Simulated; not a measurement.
# Pt3Ce3Mg3, a composed functional: a self-consistent calculation at fixed positions

Program: an electronic-structure code (development build), plane waves with its own PAW datasets. The cell is a slab in vacuum. It was generated, and needn't be a real material.

## Input

Lengths are in Å, energies in eV and positions fractional. Keys for the starting density, mixing and convergence are left out.

```yaml
crystal:
  lattice:
    - [13.395127, 0.0, 0.0]
    - [-0.077019, 4.251296, 0.0]
    - [0.0, 0.0, 19.96243573]
  atoms:
    - { symbol: Pt, position: [0.947282, 0.0245, 0.42863988] }
    - { symbol: Ce, position: [0.747214, 0.029968, 0.50853416], spin: 1.0 }
    - { symbol: Ce, position: [0.442337, 0.999167, 0.45465821], spin: 1.0 }
    - { symbol: Ce, position: [0.160218, 0.038952, 0.50420784], spin: 1.0 }
    - { symbol: Mg, position: [0.559608, 0.529658, 0.56885965] }
    - { symbol: Mg, position: [0.940953, 0.50942, 0.52130436] }
    - { symbol: Mg, position: [0.323181, 0.511941, 0.57420026] }
    - { symbol: Pt, position: [0.277793, 0.52235, 0.42722954] }
    - { symbol: Pt, position: [0.601977, 0.533138, 0.42579974] }
kpoints:
  mp_grid: { grid: [2, 4, 1], shift: [0.5, 0.0, 0.0] }
magnetization:
  spin_polarized: true
scf:
  occupations: { method: fermi_dirac }
hamiltonian:
  pseudopotentials: { kind: paw }
  xc:
    exchange: { pbe: { weight: 1.0, kappa: 0.95, mu: 0.1204 } }
    correlation: { pbe: 1.0 }
efield:
  axis: 3
  dipole_correction: true
  amplitude: -0.201
basis:
  ecutwfc: 420
```

## Result

- Free energy: -62232.1326 eV per cell, -6914.6814 eV per atom (its zero depends on the PAW datasets)
- Energy extrapolated to zero smearing: -62231.6827 eV per cell
- Valence electrons: 120
- k-points at the start of the run: 4
- Spin: collinear
- Total spin moment of the cell: about 4.0 μB

Electrons near each atom are the smooth valence density's integral over a sphere (radii in Å: Pt 1.40, Ce 1.40, Mg 1.40). The spheres may overlap, only waves up to 11 Å⁻¹ are summed, and the values aren't ionic charges. The spin moments are the program's own, from other spheres that don't overlap.

| Atom | Electrons | Spin moment, μB |
|---|---|---|
| Pt 1 | 16.75 | -0.05 |
| Ce 2 | 9.21 | 1.13 |
| Ce 3 | 9.25 | 1.00 |
| Ce 4 | 9.25 | 1.08 |
| Mg 5 | 8.79 | 0.03 |
| Mg 6 | 8.85 | 0.00 |
| Mg 7 | 8.80 | 0.03 |
| Pt 8 | 16.82 | -0.03 |
| Pt 9 | 16.79 | -0.03 |

Long-wave Fourier components of the smooth valence density, as the integral over the cell of the density times exp(-iG·r), in electrons:

| h k l | d, Å | Re | Im |
|---|---|---|---|
| 0 0 1 | 19.962 | -110 | -16.0 |
| 1 0 0 | 13.393 | -9.49 | -4.96 |
| 1 0 1 | 11.122 | 7.66 | 3.08 |
| 1 0 -1 | 11.122 | 7.50 | 5.09 |
| 0 0 2 | 9.981 | 83.2 | 27.4 |
| 1 0 2 | 8.003 | -2.35 | -0.20 |
| 1 0 -2 | 8.003 | -2.56 | -3.32 |
| 2 0 0 | 6.697 | 3.57 | 4.56 |
| 0 0 3 | 6.654 | -47.4 | -31.3 |
| 2 0 1 | 6.349 | -2.82 | -6.40 |
| 2 0 -1 | 6.349 | -3.37 | -1.96 |
| 1 0 3 | 5.959 | -5.01 | -2.63 |
| 1 0 -3 | 5.959 | -3.58 | 0.03 |
| 2 0 2 | 5.561 | 1.16 | 7.00 |

This state isn't known to be the ground state. An open f shell has many self-consistent states, and a run often ends in a higher one.
